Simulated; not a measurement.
# Pt3Yb, revPBE: a self-consistent calculation at fixed positions

Program: an electronic-structure code (development build), plane waves with its own PAW datasets. The cell is a known structure type with other elements put in, at an estimated volume. It was generated, and needn't be a real material.

## Input

Lengths are in Å, energies in eV and positions fractional. Keys for the starting density, mixing and convergence are left out.

```yaml
crystal:
  lattice:
    - [4.08464, 0.0, 0.0]
    - [0.0, 4.08464, 0.0]
    - [0.0, 0.0, 4.08464]
  atoms:
    - { symbol: Pt, position: [0.0, 0.5, 0.5] }
    - { symbol: Pt, position: [0.5, 0.0, 0.5] }
    - { symbol: Pt, position: [0.5, 0.5, 0.0] }
    - { symbol: Yb, position: [0.0, 0.0, 0.0] }
kpoints:
  mp_grid: { grid: [5, 5, 5], shift: [0.0, 0.0, 0.0] }
magnetization:
  spin_polarized: false
scf:
  occupations: { method: fermi_dirac }
  lower_state_search: "off"
hamiltonian:
  pseudopotentials: { kind: paw }
  xc: revpbe
basis:
  ecutwfc: 420
```

## Result

- Free energy: -51405.1405 eV per cell, -12851.2851 eV per atom (its zero depends on the PAW datasets)
- Energy extrapolated to zero smearing: -51404.9860 eV per cell
- Valence electrons: 78
- k-points at the start of the run: 10
- Spin: not polarised

Electrons near each atom are the smooth valence density's integral over a sphere (radii in Å: Pt 1.40, Yb 1.40). The spheres may overlap, only waves up to 11 Å⁻¹ are summed, and the values aren't ionic charges.

| Atom | Electrons |
|---|---|
| Pt 1 | 16.99 |
| Pt 2 | 16.99 |
| Pt 3 | 16.99 |
| Yb 4 | 22.30 |

Long-wave Fourier components of the smooth valence density, as its integral over the cell times exp(-iG·r), in electrons:

| h k l | d, Å | Re | Im |
|---|---|---|---|
| 0 0 1 | 4.085 | 5.55 | 0.00 |
| 0 1 0 | 4.085 | 5.55 | 0.00 |
| 1 0 0 | 4.085 | 5.55 | 0.00 |
| 0 1 1 | 2.888 | 5.55 | 0.00 |
| 0 1 -1 | 2.888 | 5.55 | 0.00 |
| 1 0 1 | 2.888 | 5.55 | 0.00 |
| 1 0 -1 | 2.888 | 5.55 | 0.00 |
| 1 1 0 | 2.888 | 5.55 | 0.00 |
| 1 -1 0 | 2.888 | 5.55 | 0.00 |
| 1 1 1 | 2.358 | 38.5 | 0.00 |
| 1 1 -1 | 2.358 | 38.5 | 0.00 |
| 1 -1 1 | 2.358 | 38.5 | 0.00 |
| 1 -1 -1 | 2.358 | 38.5 | 0.00 |
| 0 0 2 | 2.042 | 31.9 | 0.00 |

This state isn't known to be the ground state.
